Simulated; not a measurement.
# Rb4Se6Ge2, PBE: a self-consistent calculation at fixed positions

Program: an electronic-structure code (development build), plane waves with its own PAW datasets. The cell is a slab in vacuum. It was generated, and needn't be a real material.

## Input

Lengths are in Å, energies in eV and positions fractional. Keys for the starting density, mixing and convergence are left out.

```yaml
crystal:
  lattice:
    - [7.116241, 0.0, 0.0]
    - [-3.798892, 6.874021, 0.0]
    - [0.0, 0.0, 16.773195]
  atoms:
    - { symbol: Rb, position: [0.108895, 0.303856, 0.344527] }
    - { symbol: Rb, position: [0.222395, 0.550516, 0.038787] }
    - { symbol: Se, position: [0.338939, 0.717226, 0.226687] }
    - { symbol: Se, position: [0.991364, 0.055371, 0.150589] }
    - { symbol: Ge, position: [0.422502, 0.913082, 0.324839] }
    - { symbol: Ge, position: [0.911885, 0.887777, 0.033056] }
    - { symbol: Se, position: [0.657896, 0.836069, 0.442934] }
    - { symbol: Se, position: [0.14301, 0.825586, 0.437748] }
    - { symbol: Rb, position: [0.793259, 0.667923, 0.27155] }
    - { symbol: Rb, position: [0.522066, 0.173824, 0.119923] }
    - { symbol: Se, position: [0.60032, 0.263919, 0.33442] }
    - { symbol: Se, position: [0.727381, 0.595168, 0.061686] }
kpoints:
  mp_grid: { grid: [3, 3, 1], shift: [0.0, 0.5, 0.0] }
magnetization:
  spin_polarized: false
scf:
  occupations: { method: fermi_dirac }
  lower_state_search: "off"
hamiltonian:
  pseudopotentials: { kind: paw }
  xc: pbe
basis:
  ecutwfc: 420
```

## Result

- Free energy: -54479.0406 eV per cell, -4539.9200 eV per atom (its zero depends on the PAW datasets)
- Energy extrapolated to zero smearing: -54478.8980 eV per cell
- Valence electrons: 160
- k-points at the start of the run: 5
- Spin: not polarised

Electrons near each atom are the smooth valence density's integral over a sphere (radii in Å: Rb 1.40, Se 1.40, Ge 1.40). The spheres may overlap, only waves up to 11 Å⁻¹ are summed, and the values aren't ionic charges.

| Atom | Electrons |
|---|---|
| Rb 1 | 7.44 |
| Rb 2 | 7.44 |
| Se 3 | 15.21 |
| Se 4 | 15.05 |
| Ge 5 | 13.05 |
| Ge 6 | 13.24 |
| Se 7 | 14.65 |
| Se 8 | 14.71 |
| Rb 9 | 7.48 |
| Rb 10 | 7.46 |
| Se 11 | 14.95 |
| Se 12 | 15.31 |

Long-wave Fourier components of the smooth valence density, as its integral over the cell times exp(-iG·r), in electrons:

| h k l | d, Å | Re | Im |
|---|---|---|---|
| 0 0 1 | 16.773 | 4.54 | -98.6 |
| 0 0 2 | 8.387 | 7.41 | 7.46 |
| 0 1 0 | 6.874 | 22.7 | 38.9 |
| 1 -1 0 | 6.409 | 5.77 | -6.85 |
| 0 1 1 | 6.361 | 0.28 | -18.3 |
| 0 1 -1 | 6.361 | -28.1 | 10.3 |
| 1 0 0 | 6.228 | -4.58 | 9.58 |
| 1 -1 1 | 5.987 | 26.1 | 5.18 |
| 1 -1 -1 | 5.987 | 30.7 | -9.81 |
| 1 0 1 | 5.839 | 18.1 | 23.0 |
| 1 0 -1 | 5.839 | 19.2 | -0.27 |
| 0 0 3 | 5.591 | 20.0 | -40.3 |
| 0 1 2 | 5.316 | -0.19 | 26.4 |
| 0 1 -2 | 5.316 | 3.84 | 14.2 |

This state isn't known to be the ground state.
